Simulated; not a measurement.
# EuSe2Rb, r2SCAN: a self-consistent calculation at fixed positions

Program: an electronic-structure code (development build), plane waves with its own PAW datasets. The cell is a known structure type with other elements put in, then strained and with its atoms displaced. It was generated, and needn't be a real material.

## Input

Lengths are in Å, energies in eV and positions fractional. Keys for the starting density, mixing and convergence are left out.

```yaml
crystal:
  lattice:
    - [2.094248, 3.758734, -0.020246]
    - [-2.170296, 3.802641, -0.015774]
    - [-2.153217, 1.243722, 7.776475]
  atoms:
    - { symbol: Eu, position: [0.537094, 0.067984, 0.52985] }
    - { symbol: Se, position: [0.304315, 0.514037, 0.708256] }
    - { symbol: Se, position: [0.778777, 0.399098, 0.32059] }
    - { symbol: Rb, position: [0.995615, 0.995118, 8.6e-05] }
kpoints:
  mp_grid: { grid: [5, 5, 3], shift: [0.0, 0.0, 0.5] }
magnetization:
  spin_polarized: false
scf:
  occupations: { method: gaussian, width: 0.0114 }
  lower_state_search: standard
hamiltonian:
  pseudopotentials: { kind: paw }
  xc: r2scan
basis:
  ecutwfc: 500
```

## Result

- Free energy: -23013.8459 eV per cell, -5753.4615 eV per atom (its zero depends on the PAW datasets)
- Energy extrapolated to zero smearing: -23013.8459 eV per cell
- Valence electrons: 58
- k-points at the start of the run: 38
- Spin: not polarised

Electrons near each atom are the smooth valence density's integral over a sphere (radii in Å: Eu 1.40, Se 1.40, Rb 1.40). The spheres may overlap, only waves up to 11 Å⁻¹ are summed, and the values aren't ionic charges.

| Atom | Electrons |
|---|---|
| Eu 1 | 14.82 |
| Se 2 | 15.27 |
| Se 3 | 15.19 |
| Rb 4 | 7.48 |

Long-wave Fourier components of the smooth valence density, as its integral over the cell times exp(-iG·r), in electrons:

| h k l | d, Å | Re | Im |
|---|---|---|---|
| 0 0 1 | 7.780 | -17.6 | 3.74 |
| 0 0 2 | 3.890 | -2.79 | -0.77 |
| 1 1 0 | 3.737 | 7.07 | 7.41 |
| 0 1 1 | 3.698 | -4.07 | 6.60 |
| 1 0 0 | 3.633 | -7.55 | 3.20 |
| 1 1 1 | 3.586 | -11.9 | -6.10 |
| 0 1 0 | 3.570 | -6.87 | -10.6 |
| 1 0 -1 | 3.518 | -5.75 | 3.36 |
| 1 1 -1 | 3.187 | 29.3 | -2.68 |
| 0 1 2 | 3.149 | 32.6 | -5.06 |
| 1 0 1 | 3.104 | 33.7 | -11.4 |
| 0 1 -1 | 2.926 | 8.10 | 7.46 |
| 1 1 2 | 2.924 | 4.85 | 7.39 |
| 1 0 -2 | 2.900 | 9.94 | -2.39 |

This state isn't known to be the ground state.
